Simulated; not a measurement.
# W2O2Cl8, a composed functional: a self-consistent calculation at fixed positions

Program: an electronic-structure code (development build), plane waves with its own PAW datasets. The cell is a slab in vacuum. It was generated, and needn't be a real material.

## Input

Lengths are in Å, energies in eV and positions fractional. Keys for the starting density, mixing and convergence are left out.

```yaml
crystal:
  lattice:
    - [6.366707, 0.0, 0.0]
    - [0.375424, -6.237011, 0.0]
    - [0.0, 0.0, 16.340576]
  atoms:
    - { symbol: W, position: [0.864541, 0.845186, 0.168759] }
    - { symbol: W, position: [0.664268, 0.641481, 0.390268] }
    - { symbol: O, position: [0.944027, 0.949036, 0.0674] }
    - { symbol: O, position: [0.765983, 0.738835, 0.293847] }
    - { symbol: Cl, position: [0.182712, 0.312228, 0.017659] }
    - { symbol: Cl, position: [0.993632, 0.096999, 0.239046] }
    - { symbol: Cl, position: [0.159382, 0.611593, 0.199026] }
    - { symbol: Cl, position: [0.979736, 0.427887, 0.430787] }
    - { symbol: Cl, position: [0.685223, 0.572346, 0.128286] }
    - { symbol: Cl, position: [0.51362, 0.364035, 0.349161] }
    - { symbol: Cl, position: [0.532834, 0.044899, 0.172129] }
    - { symbol: Cl, position: [0.342955, 0.829537, 0.395825] }
kpoints:
  mp_grid: { grid: [3, 3, 1], shift: [0.5, 0.0, 0.0] }
magnetization:
  spin_polarized: false
scf:
  occupations: { method: fermi_dirac, width: 0.0304 }
  lower_state_search: "off"
hamiltonian:
  pseudopotentials: { kind: paw }
  xc:
    exchange: { pbe: { weight: 1.0, kappa: 1.232, mu: 0.109 } }
    correlation: pbe
basis:
  ecutwfc: 420
```

## Result

- Free energy: -30005.1417 eV per cell, -2500.4285 eV per atom (its zero depends on the PAW datasets)
- Energy extrapolated to zero smearing: -30005.0907 eV per cell
- Valence electrons: 96
- k-points at the start of the run: 5
- Spin: not polarised

Electrons near each atom are the smooth valence density's integral over a sphere (radii in Å: W 1.40, O 0.95, Cl 1.28). The spheres may overlap, only waves up to 11 Å⁻¹ are summed, and the values aren't ionic charges.

| Atom | Electrons |
|---|---|
| W 1 | 12.88 |
| W 2 | 12.74 |
| O 3 | 5.47 |
| O 4 | 5.61 |
| Cl 5 | 5.90 |
| Cl 6 | 6.34 |
| Cl 7 | 6.18 |
| Cl 8 | 6.14 |
| Cl 9 | 6.26 |
| Cl 10 | 6.28 |
| Cl 11 | 6.18 |
| Cl 12 | 6.19 |

Long-wave Fourier components of the smooth valence density, as the integral over the cell of the density times exp(-iG·r), in electrons:

| h k l | d, Å | Re | Im |
|---|---|---|---|
| 0 0 1 | 16.341 | 2.07 | -66.3 |
| 0 0 2 | 8.170 | -10.6 | -0.44 |
| 1 0 0 | 6.355 | 7.87 | 18.8 |
| 0 1 0 | 6.237 | -3.80 | 19.8 |
| 1 0 1 | 5.923 | 30.2 | -6.34 |
| 1 0 -1 | 5.923 | -4.54 | 0.96 |
| 0 1 1 | 5.827 | 32.4 | -5.28 |
| 0 1 -1 | 5.827 | -4.25 | -3.95 |
| 0 0 3 | 5.447 | -4.18 | -19.2 |
| 1 0 2 | 5.016 | 2.25 | -24.1 |
| 1 0 -2 | 5.016 | -1.67 | 6.04 |
| 0 1 2 | 4.958 | -7.19 | -26.9 |
| 0 1 -2 | 4.958 | -8.41 | 7.93 |
| 1 1 0 | 4.591 | -10.2 | -0.71 |

This state isn't known to be the ground state.
